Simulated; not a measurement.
# RbCsRu2Li2Se6, PBE: a self-consistent calculation at fixed positions

Program: an electronic-structure code (development build), plane waves with its own PAW datasets. The cell is a crystal's, with a point defect. It was generated, and needn't be a real material.

## Input

Lengths are in Å, energies in eV and positions fractional. Keys for the starting density, mixing and convergence are left out.

```yaml
crystal:
  lattice:
    - [4.179091, 0.011972, 0.029005]
    - [2.06727, -7.644922, 0.015231]
    - [-0.076275, 0.00103, -11.02943]
  atoms:
    - { symbol: Rb, position: [0.740027, 0.528585, 0.748926] }
    - { symbol: Cs, position: [0.2754, 0.48076, 0.249012] }
    - { symbol: Ru, position: [0.970548, 0.017071, 0.998066] }
    - { symbol: Ru, position: [0.981134, 0.998442, 0.502265] }
    - { symbol: Li, position: [0.476987, 0.069285, 0.744432] }
    - { symbol: Li, position: [0.567589, 0.914522, 0.24974] }
    - { symbol: Se, position: [0.359048, 0.239468, 0.9426] }
    - { symbol: Se, position: [0.62178, 0.754839, 0.438209] }
    - { symbol: Se, position: [0.620952, 0.761231, 0.05152] }
    - { symbol: Se, position: [0.382227, 0.239274, 0.561712] }
    - { symbol: Se, position: [0.065678, 0.896235, 0.751317] }
    - { symbol: Se, position: [0.936467, 0.124148, 0.243109] }
kpoints:
  mp_grid: { grid: [5, 3, 2], shift: [0.5, 0.5, 0.0] }
magnetization:
  spin_polarized: false
scf:
  occupations: { method: fermi_dirac }
  lower_state_search: "off"
hamiltonian:
  pseudopotentials: { kind: paw }
  xc: pbe
basis:
  ecutwfc: 420
```

## Result

- Free energy: -53923.0367 eV per cell, -4493.5864 eV per atom (its zero depends on the PAW datasets)
- Energy extrapolated to zero smearing: -53922.7619 eV per cell
- Valence electrons: 152
- k-points at the start of the run: 16
- Spin: not polarised

Electrons near each atom are the smooth valence density's integral over a sphere (radii in Å: Rb 1.40, Cs 1.40, Ru 1.40, Li 1.40, Se 1.40). The spheres may overlap, only waves up to 11 Å⁻¹ are summed, and the values aren't ionic charges.

| Atom | Electrons |
|---|---|
| Rb 1 | 7.45 |
| Cs 2 | 6.70 |
| Ru 3 | 14.49 |
| Ru 4 | 14.45 |
| Li 5 | 2.99 |
| Li 6 | 2.88 |
| Se 7 | 14.83 |
| Se 8 | 14.83 |
| Se 9 | 14.81 |
| Se 10 | 14.82 |
| Se 11 | 14.88 |
| Se 12 | 14.84 |

Long-wave Fourier components of the smooth valence density, as its integral over the cell times exp(-iG·r), in electrons:

| h k l | d, Å | Re | Im |
|---|---|---|---|
| 0 0 1 | 11.029 | 1.19 | 1.11 |
| 0 1 0 | 7.651 | 45.2 | -2.08 |
| 0 1 -1 | 6.287 | -1.00 | -3.36 |
| 0 1 1 | 6.285 | 2.89 | -0.26 |
| 0 0 2 | 5.514 | 22.9 | -0.60 |
| 0 1 -2 | 4.474 | 17.1 | 1.07 |
| 0 1 2 | 4.473 | 11.5 | -1.01 |
| 1 0 0 | 4.037 | 5.54 | 4.12 |
| 1 1 0 | 4.025 | 4.80 | -1.08 |
| 0 2 0 | 3.825 | -11.9 | -4.06 |
| 1 0 -1 | 3.808 | -12.3 | -0.68 |
| 1 1 -1 | 3.798 | 9.55 | -1.28 |
| 1 0 1 | 3.775 | 15.2 | 0.25 |
| 1 1 1 | 3.765 | -11.4 | -2.37 |

This state isn't known to be the ground state.
